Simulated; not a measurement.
# KEuS2, a composed functional: a self-consistent calculation at fixed positions

Program: an electronic-structure code (development build), plane waves with its own PAW datasets. The cell is a known structure type with other elements put in, at an estimated volume. It was generated, and needn't be a real material.

## Input

Lengths are in Å, energies in eV and positions fractional. Keys for the starting density, mixing and convergence are left out.

```yaml
crystal:
  lattice:
    - [4.060283, 0.0, 0.0]
    - [-2.030142, 3.51631, 0.0]
    - [-2.030142, 1.172103, 7.384485]
  atoms:
    - { symbol: K, position: [0.0, 0.0, 0.0] }
    - { symbol: Eu, position: [0.5, 0.5, 0.5] }
    - { symbol: S, position: [0.2343, 0.7657, 0.7029] }
    - { symbol: S, position: [0.7657, 0.2343, 0.2971] }
kpoints:
  mp_grid: { grid: [5, 5, 3], shift: [0.5, 0.5, 0.5] }
magnetization:
  spin_polarized: false
scf:
  occupations: { method: fermi_dirac, width: 0.0732 }
  lower_state_search: "off"
hamiltonian:
  pseudopotentials: { kind: paw }
  xc: { exchange: pbe, correlation: pbe }
basis:
  ecutwfc: 420
```

## Result

- Free energy: -12108.7136 eV per cell, -3027.1784 eV per atom (its zero depends on the PAW datasets)
- Energy extrapolated to zero smearing: -12108.4739 eV per cell
- Valence electrons: 38
- k-points at the start of the run: 24
- Spin: not polarised

Electrons near each atom are the smooth valence density's integral over a sphere (radii in Å: K 1.40, Eu 1.40, S 1.32). The spheres may overlap, only waves up to 11 Å⁻¹ are summed, and the values aren't ionic charges.

| Atom | Electrons |
|---|---|
| K 1 | 7.85 |
| Eu 2 | 14.73 |
| S 3 | 5.36 |
| S 4 | 5.36 |

Long-wave Fourier components of the smooth valence density, as its integral over the cell times exp(-iG·r), in electrons:

| h k l | d, Å | Re | Im |
|---|---|---|---|
| 0 0 1 | 7.385 | -10.3 | 0.00 |
| 0 0 2 | 3.692 | 11.2 | 0.00 |
| 0 1 0 | 3.473 | -4.39 | 0.00 |
| 1 0 0 | 3.473 | -4.39 | 0.00 |
| 1 -1 -1 | 3.473 | -4.39 | 0.00 |
| 0 1 1 | 3.352 | 9.78 | 0.00 |
| 1 0 -1 | 3.352 | 9.78 | 0.00 |
| 1 -1 0 | 3.352 | 9.78 | 0.00 |
| 0 1 -1 | 2.969 | 19.4 | 0.00 |
| 1 0 1 | 2.969 | 19.4 | 0.00 |
| 1 -1 -2 | 2.969 | 19.4 | 0.00 |
| 1 -1 1 | 2.754 | -2.05 | 0.00 |
| 0 1 2 | 2.754 | -2.05 | 0.00 |
| 1 0 -2 | 2.754 | -2.05 | 0.00 |

This state isn't known to be the ground state.
